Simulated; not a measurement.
# In3Dy3Pt3, r2SCAN: a self-consistent calculation at fixed positions

Program: an electronic-structure code (development build), plane waves with its own PAW datasets. The cell is disordered. It was generated, and needn't be a real material.

## Input

Lengths are in Å, energies in eV and positions fractional. Keys for the starting density, mixing and convergence are left out.

```yaml
crystal:
  lattice:
    - [6.507764, 1.777754, -1.713558]
    - [0.489734, 5.306302, -1.084815]
    - [0.376487, -0.040962, 6.307604]
  atoms:
    - { symbol: In, position: [0.641716, 0.199364, 0.414039] }
    - { symbol: In, position: [0.193481, 0.614641, 0.268736] }
    - { symbol: In, position: [0.251328, 0.091426, 0.257862] }
    - { symbol: Dy, position: [0.934907, 0.946265, 0.91529] }
    - { symbol: Dy, position: [0.129782, 0.303259, 0.711335] }
    - { symbol: Dy, position: [0.556487, 0.779904, 0.595955] }
    - { symbol: Pt, position: [0.864585, 0.44243, 0.292086] }
    - { symbol: Pt, position: [0.603549, 0.831355, 0.076437] }
    - { symbol: Pt, position: [0.529536, 0.40132, 0.860187] }
kpoints:
  mp_grid: { grid: [3, 4, 3], shift: [0.5, 0.5, 0.0] }
magnetization:
  spin_polarized: false
scf:
  occupations: { method: gaussian, width: 0.0415 }
  lower_state_search: standard
hamiltonian:
  pseudopotentials: { kind: paw }
  xc: r2scan
basis:
  ecutwfc: 500
```

## Result

- Free energy: -86288.3847 eV per cell, -9587.5983 eV per atom (its zero depends on the PAW datasets)
- Energy extrapolated to zero smearing: -86288.3575 eV per cell
- Valence electrons: 153
- k-points at the start of the run: 18
- Spin: not polarised

Electrons near each atom are the smooth valence density's integral over a sphere (radii in Å: In 1.40, Dy 1.40, Pt 1.40). The spheres may overlap, only waves up to 11 Å⁻¹ are summed, and the values aren't ionic charges.

| Atom | Electrons |
|---|---|
| In 1 | 11.60 |
| In 2 | 11.57 |
| In 3 | 11.82 |
| Dy 4 | 17.90 |
| Dy 5 | 17.86 |
| Dy 6 | 17.94 |
| Pt 7 | 17.06 |
| Pt 8 | 17.07 |
| Pt 9 | 16.90 |

Long-wave Fourier components of the smooth valence density, as the integral over the cell of the density times exp(-iG·r), in electrons:

| h k l | d, Å | Re | Im |
|---|---|---|---|
| 1 0 0 | 6.379 | -9.62 | 12.0 |
| 0 0 1 | 6.141 | 5.07 | -2.83 |
| 0 1 0 | 4.975 | -1.49 | -3.60 |
| 1 1 0 | 4.855 | -13.0 | -13.3 |
| 1 0 -1 | 4.735 | 3.53 | 10.9 |
| 1 1 -1 | 4.332 | 19.6 | 8.98 |
| 1 0 1 | 4.167 | 7.24 | -0.35 |
| 0 1 -1 | 4.161 | 5.06 | 7.39 |
| 0 1 1 | 3.626 | 16.6 | 10.9 |
| 1 1 1 | 3.438 | 6.30 | 20.6 |
| 1 -1 0 | 3.380 | 10.8 | 18.0 |
| 2 1 0 | 3.269 | 2.32 | 13.1 |
| 2 1 -1 | 3.195 | 27.3 | 20.8 |
| 2 0 0 | 3.189 | 14.8 | -28.7 |

This state isn't known to be the ground state. Spin polarisation was switched off, and a magnetic state may lie much lower.
